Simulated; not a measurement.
# Sr2InTaO6F, PBE: a self-consistent calculation at fixed positions

Program: an electronic-structure code (development build), plane waves with its own PAW datasets. The cell is a crystal's, with a point defect. It was generated, and needn't be a real material.

## Input

Lengths are in Å, energies in eV and positions fractional. Keys for the starting density, mixing and convergence are left out.

```yaml
crystal:
  lattice:
    - [-3.035098, 3.045335, 4.265208]
    - [3.023131, -3.010947, 4.241904]
    - [3.008155, 2.984002, -4.240899]
  atoms:
    - { symbol: Sr, position: [0.253466, 0.752155, 0.502513] }
    - { symbol: Sr, position: [0.756006, 0.251323, 0.501515] }
    - { symbol: In, position: [0.001466, 0.997635, 0.001448] }
    - { symbol: Ta, position: [0.493506, 0.492007, 0.989257] }
    - { symbol: O, position: [0.251375, 0.29244, 0.039275] }
    - { symbol: O, position: [0.747807, 0.709303, 0.960922] }
    - { symbol: O, position: [0.203948, 0.233024, 0.502227] }
    - { symbol: O, position: [0.26629, 0.765433, 0.968481] }
    - { symbol: O, position: [0.794777, 0.763996, 0.494014] }
    - { symbol: O, position: [0.732978, 0.234537, 0.030204] }
    - { symbol: F, position: [0.3051, 0.055675, 0.034283] }
kpoints:
  mp_grid: { grid: [4, 4, 4], shift: [0.5, 0.0, 0.0] }
magnetization:
  spin_polarized: false
scf:
  occupations: { method: fermi_dirac }
  lower_state_search: "off"
hamiltonian:
  pseudopotentials: { kind: paw }
  xc: pbe
basis:
  ecutwfc: 420
```

## Result

- Free energy: -26831.1927 eV per cell, -2439.1993 eV per atom (its zero depends on the PAW datasets)
- Energy extrapolated to zero smearing: -26831.1562 eV per cell
- Valence electrons: 89
- k-points at the start of the run: 32
- Spin: not polarised

Electrons near each atom are the smooth valence density's integral over a sphere (radii in Å: Sr 1.40, In 1.40, Ta 1.40, O 0.95, F 0.96). The spheres may overlap, only waves up to 11 Å⁻¹ are summed, and the values aren't ionic charges.

| Atom | Electrons |
|---|---|
| Sr 1 | 7.95 |
| Sr 2 | 7.98 |
| In 3 | 12.30 |
| Ta 4 | 11.16 |
| O 5 | 5.82 |
| O 6 | 5.64 |
| O 7 | 5.66 |
| O 8 | 5.74 |
| O 9 | 5.63 |
| O 10 | 5.63 |
| F 11 | 7.14 |

Long-wave Fourier components of the smooth valence density, as its integral over the cell times exp(-iG·r), in electrons:

| h k l | d, Å | Re | Im |
|---|---|---|---|
| 1 0 0 | 4.938 | 0.48 | -6.18 |
| 1 0 -1 | 4.923 | -4.48 | -5.80 |
| 0 1 0 | 4.917 | 5.77 | -2.35 |
| 0 1 -1 | 4.900 | 8.42 | -0.38 |
| 1 -1 0 | 4.283 | 15.5 | -6.06 |
| 1 1 -1 | 4.253 | 11.6 | -4.54 |
| 0 0 1 | 4.245 | 21.4 | -0.69 |
| 2 0 -1 | 3.028 | 8.94 | 1.93 |
| 1 -1 -1 | 3.016 | 14.5 | -5.60 |
| 1 -1 1 | 3.014 | 13.2 | -5.33 |
| 1 1 0 | 3.012 | 11.6 | -3.81 |
| 0 2 -1 | 3.008 | 19.8 | -1.89 |
| 1 1 -2 | 2.997 | 12.3 | -5.21 |
| 2 -1 0 | 2.585 | 3.15 | 1.27 |

This state isn't known to be the ground state.
